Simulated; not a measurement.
# Os2Si2Sm, a composed functional: a self-consistent calculation at fixed positions

Program: an electronic-structure code (development build), plane waves with its own PAW datasets. The cell is a known structure type with other elements put in, at an estimated volume. It was generated, and needn't be a real material.

## Input

Lengths are in Å, energies in eV and positions fractional. Keys for the starting density, mixing and convergence are left out.

```yaml
crystal:
  lattice:
    - [0.0, 4.11411, 0.0]
    - [4.11411, 0.0, 0.0]
    - [2.057055, 2.057055, -5.070997]
  atoms:
    - { symbol: Os, position: [0.75, 0.25, 0.5] }
    - { symbol: Os, position: [0.25, 0.75, 0.5] }
    - { symbol: Si, position: [0.375, 0.375, 0.25] }
    - { symbol: Si, position: [0.625, 0.625, 0.75] }
    - { symbol: Sm, position: [0.0, 0.0, 0.0] }
kpoints:
  mp_grid: { grid: [3, 3, 2], shift: [0, 0, 0] }
magnetization:
  spin_polarized: false
scf:
  occupations: { method: cold, width: 0.2851 }
hamiltonian:
  pseudopotentials: { kind: paw }
  xc:
    exchange: hjs_pbesol
    correlation: pbesol
    exx: { coeff: 0.291, omega: 0.287 }
basis:
  ecutwfc: 420
```

## Result

The hybrid ran on the mesh above. Its free energy and density were then corrected to a 5×5×4 mesh, by adding the change that a PBEsol run showed between the two meshes.

- Free energy: -32014.1435 eV per cell, -6402.8287 eV per atom (its zero depends on the PAW datasets)
- Valence electrons: 56
- Spin: not polarised

Electrons near each atom are the smooth valence density's integral over a sphere (radii in Å: Os 1.40, Si 1.40, Sm 1.40). The spheres may overlap, only waves up to 11 Å⁻¹ are summed, and the values aren't ionic charges.

| Atom | Electrons |
|---|---|
| Os 1 | 15.12 |
| Os 2 | 15.12 |
| Si 3 | 4.01 |
| Si 4 | 4.01 |
| Sm 5 | 13.72 |

Long-wave Fourier components of the smooth valence density, as its integral over the cell times exp(-iG·r), in electrons:

| h k l | d, Å | Re | Im |
|---|---|---|---|
| 0 0 1 | 5.071 | -13.7 | 0.00 |
| 0 1 0 | 3.812 | 8.05 | 0.00 |
| 0 1 1 | 3.812 | 8.04 | 0.00 |
| 1 0 0 | 3.812 | 8.05 | 0.00 |
| 1 0 1 | 3.812 | 8.05 | 0.00 |
| 1 1 1 | 2.909 | -7.23 | 0.00 |
| 1 -1 0 | 2.909 | -7.23 | 0.00 |
| 0 1 2 | 2.612 | 8.48 | 0.00 |
| 0 1 -1 | 2.612 | 8.48 | 0.00 |
| 1 0 2 | 2.612 | 8.46 | 0.00 |
| 1 0 -1 | 2.612 | 8.46 | 0.00 |
| 0 0 2 | 2.535 | 20.7 | 0.00 |
| 1 1 0 | 2.523 | 21.9 | 0.00 |
| 1 1 2 | 2.523 | 21.9 | 0.00 |

A later search on this cell and these settings reached a lower state, so the state above isn't the ground state.
